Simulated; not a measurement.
# Sn9Ni3Sr3, r2SCAN: a self-consistent calculation at fixed positions

Program: an electronic-structure code (development build), plane waves with its own PAW datasets. The cell is a slab in vacuum. It was generated, and needn't be a real material.

## Input

Lengths are in Å, energies in eV and positions fractional. Keys for the starting density, mixing and convergence are left out.

```yaml
crystal:
  lattice:
    - [6.4566, 0.0, 0.0]
    - [1.684926, 4.479107, 0.0]
    - [0.0, 0.0, 28.94012399]
  atoms:
    - { symbol: Sn, position: [0.769397, 0.664748, 0.38665184] }
    - { symbol: Sn, position: [0.034235, 0.463397, 0.52876543] }
    - { symbol: Sn, position: [0.390672, 0.386474, 0.68909753] }
    - { symbol: Sn, position: [0.571005, 0.196598, 0.30630737] }
    - { symbol: Sn, position: [0.885941, 0.068577, 0.45565104] }
    - { symbol: Sn, position: [0.172636, 0.951272, 0.60476178] }
    - { symbol: Sn, position: [0.406662, 0.30338, 0.4082479] }
    - { symbol: Sn, position: [0.801012, 0.082833, 0.55241414] }
    - { symbol: Sn, position: [0.128691, 0.953479, 0.70629013] }
    - { symbol: Ni, position: [0.709105, 0.618391, 0.29370987] }
    - { symbol: Ni, position: [0.075781, 0.46168, 0.43282752] }
    - { symbol: Ni, position: [0.340506, 0.319542, 0.59505036] }
    - { symbol: Sr, position: [0.164595, 0.914484, 0.34292693] }
    - { symbol: Sr, position: [0.483589, 0.789375, 0.49342289] }
    - { symbol: Sr, position: [0.74538, 0.64193, 0.64507526] }
kpoints:
  mp_grid: { grid: [3, 4, 1], shift: [0.0, 0.0, 0.0] }
magnetization:
  spin_polarized: false
scf:
  occupations: { method: fermi_dirac }
  lower_state_search: "off"
hamiltonian:
  pseudopotentials: { kind: paw }
  xc: r2scan
efield:
  axis: 3
  dipole_correction: true
  amplitude: -0.153
basis:
  ecutwfc: 500
```

## Result

- Free energy: -82549.6006 eV per cell, -5503.3067 eV per atom (its zero depends on the PAW datasets)
- Energy extrapolated to zero smearing: -82549.4890 eV per cell
- Valence electrons: 210
- k-points at the start of the run: 7
- Spin: not polarised

Electrons near each atom are the smooth valence density's integral over a sphere (radii in Å: Sn 1.40, Ni 1.38, Sr 1.40). The spheres may overlap, only waves up to 11 Å⁻¹ are summed, and the values aren't ionic charges.

| Atom | Electrons |
|---|---|
| Sn 1 | 12.32 |
| Sn 2 | 12.32 |
| Sn 3 | 12.25 |
| Sn 4 | 12.26 |
| Sn 5 | 12.29 |
| Sn 6 | 12.38 |
| Sn 7 | 12.53 |
| Sn 8 | 12.42 |
| Sn 9 | 12.21 |
| Ni 10 | 17.36 |
| Ni 11 | 18.12 |
| Ni 12 | 17.52 |
| Sr 13 | 7.97 |
| Sr 14 | 8.00 |
| Sr 15 | 7.98 |

Long-wave Fourier components of the smooth valence density, as the integral over the cell of the density times exp(-iG·r), in electrons:

| h k l | d, Å | Re | Im |
|---|---|---|---|
| 0 0 1 | 28.940 | -145 | -7.07 |
| 0 0 2 | 14.470 | 20.8 | 5.47 |
| 0 0 3 | 9.647 | 39.7 | 1.11 |
| 0 0 4 | 7.235 | -16.8 | -1.61 |
| 1 0 0 | 6.043 | 7.18 | -5.08 |
| 1 0 1 | 5.916 | 23.2 | 14.6 |
| 1 0 -1 | 5.916 | -53.3 | -1.43 |
| 0 0 5 | 5.788 | -8.08 | -6.36 |
| 1 0 2 | 5.576 | -1.39 | -4.81 |
| 1 0 -2 | 5.576 | 56.4 | -6.80 |
| 1 0 3 | 5.121 | -34.9 | -20.4 |
| 1 0 -3 | 5.121 | -16.7 | 12.5 |
| 0 0 6 | 4.823 | -17.7 | 12.1 |
| 1 0 4 | 4.638 | 30.0 | 34.2 |

This state isn't known to be the ground state. Spin polarisation was switched off, and a magnetic state may lie much lower.
